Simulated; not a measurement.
# Cd2Cl2OH2, r2SCAN: a self-consistent calculation at fixed positions

Program: an electronic-structure code (development build), plane waves with its own PAW datasets. The cell is a crystal's, with a point defect. It was generated, and needn't be a real material.

## Input

Lengths are in Å, energies in eV and positions fractional. Keys for the starting density, mixing and convergence are left out.

```yaml
crystal:
  lattice:
    - [1.837693, 3.170269, 0.00539]
    - [-1.828793, 3.165131, -0.001584]
    - [0.019569, 0.006165, 10.208963]
  atoms:
    - { symbol: Cd, position: [0.318944, 0.342967, 0.002683] }
    - { symbol: Cd, position: [0.684069, 0.669706, 0.488863] }
    - { symbol: Cl, position: [0.352157, 0.29306, 0.342372] }
    - { symbol: Cl, position: [0.672081, 0.647121, 0.828952] }
    - { symbol: O, position: [0.010838, 0.016383, 0.603858] }
    - { symbol: H, position: [0.012023, 0.976208, 0.001952] }
    - { symbol: H, position: [0.025346, 0.980769, 0.506185] }
kpoints:
  mp_grid: { grid: [6, 6, 2], shift: [0.5, 0.5, 0.0] }
magnetization:
  spin_polarized: false
scf:
  occupations: { method: cold, width: 0.2853 }
  lower_state_search: "off"
hamiltonian:
  pseudopotentials: { kind: paw }
  xc: r2scan
total_charge: -2
basis:
  ecutwfc: 500
```

## Result

- Free energy: -19288.5492 eV per cell, -2755.5070 eV per atom (its zero depends on the PAW datasets)
- Energy extrapolated to zero smearing: -19288.5491 eV per cell
- Valence electrons: 64
- k-points at the start of the run: 36
- Spin: not polarised

Electrons near each atom are the smooth valence density's integral over a sphere (radii in Å: Cd 1.40, Cl 1.28, O 0.95, H 0.66). The spheres may overlap, only waves up to 11 Å⁻¹ are summed, and the values aren't ionic charges.

| Atom | Electrons |
|---|---|
| Cd 1 | 18.89 |
| Cd 2 | 18.97 |
| Cl 3 | 6.42 |
| Cl 4 | 6.38 |
| O 5 | 5.80 |
| H 6 | 0.64 |
| H 7 | 1.07 |

Long-wave Fourier components of the smooth valence density, as its integral over the cell times exp(-iG·r), in electrons:

| h k l | d, Å | Re | Im |
|---|---|---|---|
| 0 0 1 | 10.209 | -4.95 | 2.30 |
| 0 0 2 | 5.104 | 31.9 | 5.99 |
| 0 0 3 | 3.403 | 2.22 | -0.52 |
| 1 0 0 | 3.177 | -9.62 | -0.05 |
| 0 1 0 | 3.170 | -11.8 | -0.35 |
| 1 1 0 | 3.168 | -13.8 | -0.41 |
| 1 0 1 | 3.037 | -7.71 | -17.8 |
| 1 0 -1 | 3.030 | 1.11 | -24.9 |
| 0 1 -1 | 3.029 | -0.30 | -21.7 |
| 1 1 1 | 3.026 | 3.39 | 23.8 |
| 0 1 1 | 3.025 | -9.40 | -17.2 |
| 1 1 -1 | 3.024 | -6.99 | 15.9 |
| 1 0 2 | 2.702 | -8.83 | -8.18 |
| 0 1 -2 | 2.696 | -7.55 | 7.25 |

This state isn't known to be the ground state.
